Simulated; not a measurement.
# Nb3Mn2Si3, PBE: a self-consistent calculation at fixed positions

Program: an electronic-structure code (development build), plane waves with its own PAW datasets. The cell is a crystal's, with a point defect. It was generated, and needn't be a real material.

## Input

Lengths are in Å, energies in eV and positions fractional. Keys for the starting density, mixing and convergence are left out.

```yaml
crystal:
  lattice:
    - [6.593649, 0.084025, 0.031049]
    - [-3.224056, 5.408431, 0.041126]
    - [0.017194, 0.036224, 3.626499]
  atoms:
    - { symbol: Nb, position: [0.58109, 0.006806, 0.490066] }
    - { symbol: Nb, position: [0.417637, 0.426591, 0.541262] }
    - { symbol: Nb, position: [0.988031, 0.584034, 0.482751] }
    - { symbol: Mn, position: [0.258551, 0.018059, 0.017707] }
    - { symbol: Mn, position: [0.984255, 0.226787, 0.032779] }
    - { symbol: Si, position: [0.337699, 0.662322, 0.006603] }
    - { symbol: Si, position: [0.642321, 0.324536, 0.994581] }
    - { symbol: Si, position: [0.000163, 0.996989, 0.528562] }
kpoints:
  mp_grid: { grid: [3, 4, 5], shift: [0.5, 0.5, 0.0] }
magnetization:
  spin_polarized: false
scf:
  occupations: { method: fermi_dirac }
  lower_state_search: "off"
hamiltonian:
  pseudopotentials: { kind: paw }
  xc: pbe
basis:
  ecutwfc: 420
```

## Result

- Free energy: -23363.8549 eV per cell, -2920.4819 eV per atom (its zero depends on the PAW datasets)
- Energy extrapolated to zero smearing: -23363.7068 eV per cell
- Valence electrons: 81
- k-points at the start of the run: 30
- Spin: not polarised

Electrons near each atom are the smooth valence density's integral over a sphere (radii in Å: Nb 1.40, Mn 1.40, Si 1.40). The spheres may overlap, only waves up to 11 Å⁻¹ are summed, and the values aren't ionic charges.

| Atom | Electrons |
|---|---|
| Nb 1 | 11.36 |
| Nb 2 | 11.37 |
| Nb 3 | 11.24 |
| Mn 4 | 14.87 |
| Mn 5 | 14.74 |
| Si 6 | 3.74 |
| Si 7 | 3.90 |
| Si 8 | 3.72 |

Long-wave Fourier components of the smooth valence density, as its integral over the cell times exp(-iG·r), in electrons:

| h k l | d, Å | Re | Im |
|---|---|---|---|
| 1 0 0 | 5.706 | 4.28 | -11.5 |
| 1 -1 0 | 5.576 | -5.72 | -0.76 |
| 0 1 0 | 5.448 | 7.29 | -14.5 |
| 0 0 1 | 3.626 | 0.53 | -2.66 |
| 2 -1 0 | 3.296 | -15.3 | -3.72 |
| 1 1 0 | 3.217 | -3.98 | -7.87 |
| 1 -2 0 | 3.147 | -14.9 | 3.42 |
| 1 0 1 | 3.086 | 12.4 | -14.0 |
| 0 1 1 | 3.047 | 13.6 | -14.2 |
| 1 -1 -1 | 3.043 | 3.42 | -2.58 |
| 1 -1 1 | 3.036 | 4.93 | 3.07 |
| 1 0 -1 | 3.035 | 12.0 | -6.17 |
| 0 1 -1 | 2.991 | 15.6 | -8.78 |
| 2 0 0 | 2.853 | 13.0 | 4.02 |

This state isn't known to be the ground state.
